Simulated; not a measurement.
# F12Er4, PBE: a self-consistent calculation at fixed positions

Program: an electronic-structure code (development build), plane waves with its own PAW datasets. The cell is a known structure type with other elements put in, then strained and with its atoms displaced. It was generated, and needn't be a real material.

## Input

Lengths are in Å, energies in eV and positions fractional. Keys for the starting density, mixing and convergence are left out.

```yaml
crystal:
  lattice:
    - [6.279629, -0.04669, -0.036455]
    - [-0.050947, 6.877108, 0.006067]
    - [-0.025978, 0.003962, 4.47576]
  atoms:
    - { symbol: F, position: [0.024205, 0.258283, 0.917136] }
    - { symbol: F, position: [0.490603, 0.752183, 0.402573] }
    - { symbol: F, position: [0.52084, 0.25916, 0.602171] }
    - { symbol: F, position: [0.965956, 0.76358, 0.09685] }
    - { symbol: F, position: [0.153792, 0.058913, 0.368603] }
    - { symbol: F, position: [0.324264, 0.933584, 0.867306] }
    - { symbol: F, position: [0.647748, 0.433228, 0.128975] }
    - { symbol: F, position: [0.83622, 0.554512, 0.639454] }
    - { symbol: F, position: [0.847821, 0.925481, 0.644172] }
    - { symbol: F, position: [0.668015, 0.064667, 0.122249] }
    - { symbol: F, position: [0.347891, 0.558983, 0.847893] }
    - { symbol: F, position: [0.174179, 0.451615, 0.361243] }
    - { symbol: Er, position: [0.371131, 0.254863, 0.053749] }
    - { symbol: Er, position: [0.136537, 0.75606, 0.563262] }
    - { symbol: Er, position: [0.886911, 0.247638, 0.464704] }
    - { symbol: Er, position: [0.638792, 0.742968, 0.938486] }
kpoints:
  mp_grid: { grid: [3, 3, 4], shift: [0.0, 0.5, 0.0] }
magnetization:
  spin_polarized: false
scf:
  occupations: { method: fermi_dirac }
  lower_state_search: "off"
hamiltonian:
  pseudopotentials: { kind: paw }
  xc: pbe
basis:
  ecutwfc: 420
```

## Result

- Free energy: -58069.0148 eV per cell, -3629.3134 eV per atom (its zero depends on the PAW datasets)
- Energy extrapolated to zero smearing: -58067.6892 eV per cell
- Valence electrons: 172
- k-points at the start of the run: 19
- Spin: not polarised

Electrons near each atom are the smooth valence density's integral over a sphere (radii in Å: F 0.96, Er 1.40). The spheres may overlap, only waves up to 11 Å⁻¹ are summed, and the values aren't ionic charges.

| Atom | Electrons |
|---|---|
| F 1 | 6.74 |
| F 2 | 6.71 |
| F 3 | 6.71 |
| F 4 | 6.73 |
| F 5 | 6.76 |
| F 6 | 6.75 |
| F 7 | 6.76 |
| F 8 | 6.75 |
| F 9 | 6.76 |
| F 10 | 6.73 |
| F 11 | 6.76 |
| F 12 | 6.74 |
| Er 13 | 19.92 |
| Er 14 | 19.94 |
| Er 15 | 19.86 |
| Er 16 | 19.92 |

Long-wave Fourier components of the smooth valence density, as the integral over the cell of the density times exp(-iG·r), in electrons:

| h k l | d, Å | Re | Im |
|---|---|---|---|
| 0 1 0 | 6.877 | -1.07 | 0.60 |
| 1 0 0 | 6.279 | 1.32 | -0.81 |
| 1 -1 0 | 4.671 | 6.05 | -0.05 |
| 1 1 0 | 4.603 | 2.35 | -0.57 |
| 0 0 1 | 4.476 | 0.44 | 4.62 |
| 0 1 1 | 3.754 | -22.3 | -1.53 |
| 0 1 -1 | 3.748 | 20.9 | 0.19 |
| 1 0 -1 | 3.665 | -37.2 | 1.46 |
| 1 0 1 | 3.625 | -39.7 | 3.37 |
| 0 2 0 | 3.438 | -52.0 | 3.63 |
| 1 -1 -1 | 3.248 | 33.2 | -0.98 |
| 1 1 -1 | 3.221 | -35.5 | 1.22 |
| 1 -1 1 | 3.216 | 35.3 | -4.11 |
| 1 1 1 | 3.197 | -32.2 | 4.99 |

This state isn't known to be the ground state. Spin polarisation was switched off, and a magnetic state may lie much lower.
